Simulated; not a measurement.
# Sr2MnO4Ba2S2F2, a composed functional: a self-consistent calculation at fixed positions

Program: an electronic-structure code (development build), plane waves with its own PAW datasets. The cell is a stack of two films. It was generated, and needn't be a real material.

## Input

Lengths are in Å, energies in eV and positions fractional. Keys for the starting density, mixing and convergence are left out.

```yaml
crystal:
  lattice:
    - [4.037694, -0.001952, 0.001322]
    - [-0.037464, -4.03699, -0.000838]
    - [0.004678, 0.002921, 14.298085]
  atoms:
    - { symbol: Sr, position: [0.086389, 0.517906, 0.299204] }
    - { symbol: Sr, position: [0.044685, 0.475401, 0.087413] }
    - { symbol: Mn, position: [0.569608, 0.018467, 0.191195] }
    - { symbol: O, position: [0.585113, 0.510729, 0.188476] }
    - { symbol: O, position: [0.049038, 0.043701, 0.193854] }
    - { symbol: O, position: [0.597463, 0.000956, 0.070014] }
    - { symbol: O, position: [0.600404, 0.969774, 0.297535] }
    - { symbol: Ba, position: [0.629431, 0.266481, 0.89252] }
    - { symbol: Ba, position: [0.813239, 0.496351, 0.566073] }
    - { symbol: S, position: [0.155455, 0.744837, 0.808348] }
    - { symbol: S, position: [0.335142, 0.027372, 0.670205] }
    - { symbol: F, position: [0.833139, 0.9615, 0.45573] }
    - { symbol: F, position: [0.342181, 0.430509, 0.449375] }
kpoints:
  mp_grid: { grid: [5, 5, 2], shift: [0.0, 0.0, 0.0] }
magnetization:
  spin_polarized: false
scf:
  occupations: { method: gaussian, width: 0.017 }
  lower_state_search: "off"
hamiltonian:
  pseudopotentials: { kind: paw }
  xc: { exchange: r2scan, correlation: pbesol }
basis:
  ecutwfc: 500
```

## Result

- Free energy: -28712.9460 eV per cell, -2208.6882 eV per atom (its zero depends on the PAW datasets)
- Energy extrapolated to zero smearing: -28712.9444 eV per cell
- Valence electrons: 105
- k-points at the start of the run: 26
- Spin: not polarised

Electrons near each atom are the smooth valence density's integral over a sphere (radii in Å: Sr 1.40, Mn 1.40, O 0.95, Ba 1.40, S 1.32, F 0.96). The spheres may overlap, only waves up to 11 Å⁻¹ are summed, and the values aren't ionic charges.

| Atom | Electrons |
|---|---|
| Sr 1 | 8.09 |
| Sr 2 | 8.20 |
| Mn 3 | 16.97 |
| O 4 | 5.78 |
| O 5 | 5.80 |
| O 6 | 5.75 |
| O 7 | 5.83 |
| Ba 8 | 7.40 |
| Ba 9 | 7.39 |
| S 10 | 5.31 |
| S 11 | 5.22 |
| F 12 | 6.73 |
| F 13 | 6.74 |

Long-wave Fourier components of the smooth valence density, as its integral over the cell times exp(-iG·r), in electrons:

| h k l | d, Å | Re | Im |
|---|---|---|---|
| 0 0 1 | 14.298 | 3.03 | -31.0 |
| 0 0 2 | 7.149 | -11.2 | -12.4 |
| 0 0 3 | 4.766 | -23.1 | 4.56 |
| 1 0 0 | 4.037 | -9.03 | 9.50 |
| 0 1 0 | 4.037 | 7.96 | -4.98 |
| 1 0 1 | 3.886 | 1.55 | 8.55 |
| 0 1 -1 | 3.885 | 7.23 | 4.78 |
| 1 0 -1 | 3.885 | -12.8 | -3.87 |
| 0 1 1 | 3.885 | 4.52 | -11.2 |
| 0 0 4 | 3.575 | 0.09 | 10.3 |
| 1 0 2 | 3.517 | 10.5 | 7.95 |
| 0 1 -2 | 3.516 | -10.0 | 2.78 |
| 0 1 2 | 3.515 | -12.0 | -10.4 |
| 1 0 -2 | 3.515 | 1.42 | 0.69 |

This state isn't known to be the ground state.
